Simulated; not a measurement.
# Mn2YO3, HSE06: a self-consistent calculation at fixed positions

Program: an electronic-structure code (development build), plane waves with its own PAW datasets. The cell is a known structure type with other elements put in, at an estimated volume. It was generated, and needn't be a real material.

## Input

Lengths are in Å, energies in eV and positions fractional. Keys for the starting density, mixing and convergence are left out.

```yaml
crystal:
  lattice:
    - [2.774302, 4.80523, 0.0]
    - [-2.774302, 4.80523, 0.0]
    - [0.0, 0.0, 3.731047]
  atoms:
    - { symbol: Mn, position: [0.3333, 0.3334, 0.5] }
    - { symbol: Mn, position: [0.6666, 0.6667, 0.5] }
    - { symbol: "Y", position: [0.0, 0.0, 0.0] }
    - { symbol: O, position: [0.5, 0.5, 0.0] }
    - { symbol: O, position: [0.5, 0.0, 0.0] }
    - { symbol: O, position: [0.0, 0.5, 0.0] }
kpoints:
  mp_grid: { grid: [2, 2, 3], shift: [0, 0, 0] }
magnetization:
  spin_polarized: false
scf:
  occupations: { method: fermi_dirac }
hamiltonian:
  pseudopotentials: { kind: paw }
  xc: hse06
basis:
  ecutwfc: 420
```

## Result

The hybrid ran on the mesh above. Its free energy and density were then corrected to a 4×4×5 mesh, by adding the change that a PBE run showed between the two meshes.

- Free energy: -13339.1779 eV per cell, -2223.1963 eV per atom (its zero depends on the PAW datasets)
- Valence electrons: 59
- k-points at the start of the run: 6
- Spin: not polarised

Electrons near each atom are the smooth valence density's integral over a sphere (radii in Å: Mn 1.40, Y 1.40, O 0.95). The spheres may overlap, only waves up to 11 Å⁻¹ are summed, and the values aren't ionic charges.

| Atom | Electrons |
|---|---|
| Mn 1 | 13.66 |
| Mn 2 | 13.66 |
| Y 3 | 8.50 |
| O 4 | 5.49 |
| O 5 | 5.49 |
| O 6 | 5.49 |

Long-wave Fourier components of the smooth valence density, as its integral over the cell times exp(-iG·r), in electrons:

| h k l | d, Å | Re | Im |
|---|---|---|---|
| 0 1 0 | 4.805 | -10.5 | 0.00 |
| 1 0 0 | 4.805 | -10.5 | 0.00 |
| 1 1 0 | 4.805 | -10.4 | 0.00 |
| 0 0 1 | 3.731 | -1.46 | 0.00 |
| 0 1 1 | 2.947 | 10.8 | 0.00 |
| 0 1 -1 | 2.947 | 10.8 | 0.00 |
| 1 0 1 | 2.947 | 10.8 | 0.00 |
| 1 0 -1 | 2.947 | 10.8 | 0.00 |
| 1 1 1 | 2.947 | 10.8 | 0.00 |
| 1 1 -1 | 2.947 | 10.8 | 0.00 |
| 1 -1 0 | 2.774 | 19.9 | 0.01 |
| 1 2 0 | 2.774 | 20.0 | -0.01 |
| 2 1 0 | 2.774 | 20.0 | 0.01 |
| 0 2 0 | 2.403 | 6.21 | 0.01 |

A later search on this cell and these settings reached a state 21 meV per atom lower, so the state above isn't the ground state.
